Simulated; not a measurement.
# Pr3Ni, PBE: a self-consistent calculation at fixed positions

Program: an electronic-structure code (development build), plane waves with its own PAW datasets. The cell is a known structure type with other elements put in, at an estimated volume. It was generated, and needn't be a real material.

## Input

Lengths are in Å, energies in eV and positions fractional. Keys for the starting density, mixing and convergence are left out.

```yaml
crystal:
  lattice:
    - [4.73208788, 0.0, 0.0]
    - [0.0, 4.73208788, 0.0]
    - [0.0, 0.0, 4.73208788]
  atoms:
    - { symbol: Pr, position: [0.0, 0.5, 0.5], spin: 2.0 }
    - { symbol: Pr, position: [0.5, 0.0, 0.5], spin: 2.0 }
    - { symbol: Pr, position: [0.5, 0.5, 0.0], spin: 2.0 }
    - { symbol: Ni, position: [0.0, 0.0, 0.0], spin: 2.0 }
kpoints:
  mp_grid: { grid: [4, 4, 4], shift: [0.0, 0.0, 0.0] }
magnetization:
  spin_polarized: true
scf:
  occupations: { method: fermi_dirac }
hamiltonian:
  pseudopotentials: { kind: paw }
  xc: pbe
basis:
  ecutwfc: 420
```

## Result

- Free energy: -26643.0461 eV per cell, -6660.7615 eV per atom (its zero depends on the PAW datasets)
- Energy extrapolated to zero smearing: -26642.7182 eV per cell
- Valence electrons: 57
- k-points at the start of the run: 36 (the crystal's symmetry wasn't imposed)
- Spin: collinear
- Total spin moment of the cell: about 8.5 μB

Electrons near each atom are the smooth valence density's integral over a sphere (radii in Å: Pr 1.40, Ni 1.38). The spheres may overlap, only waves up to 11 Å⁻¹ are summed, and the values aren't ionic charges. The spin moments are the program's own, from other spheres that don't overlap.

| Atom | Electrons | Spin moment, μB |
|---|---|---|
| Pr 1 | 10.61 | 2.48 |
| Pr 2 | 10.60 | 2.46 |
| Pr 3 | 10.60 | 2.47 |
| Ni 4 | 17.26 | 0.15 |

Long-wave Fourier components of the smooth valence density, as its integral over the cell times exp(-iG·r), in electrons:

| h k l | d, Å | Re | Im |
|---|---|---|---|
| 0 0 1 | 4.732 | 7.00 | 0.00 |
| 0 1 0 | 4.732 | 7.00 | 0.00 |
| 1 0 0 | 4.732 | 7.00 | 0.00 |
| 0 1 1 | 3.346 | 7.91 | 0.00 |
| 0 1 -1 | 3.346 | 7.91 | 0.00 |
| 1 0 1 | 3.346 | 7.91 | 0.00 |
| 1 0 -1 | 3.346 | 7.91 | 0.00 |
| 1 1 0 | 3.346 | 7.91 | 0.00 |
| 1 -1 0 | 3.346 | 7.91 | 0.00 |
| 1 1 1 | 2.732 | 27.5 | 0.00 |
| 1 1 -1 | 2.732 | 27.5 | 0.00 |
| 1 -1 1 | 2.732 | 27.5 | 0.00 |
| 1 -1 -1 | 2.732 | 27.5 | 0.00 |
| 0 0 2 | 2.366 | 23.0 | 0.00 |

This state isn't known to be the ground state. An open f shell has many self-consistent states, and a run often ends in a higher one.
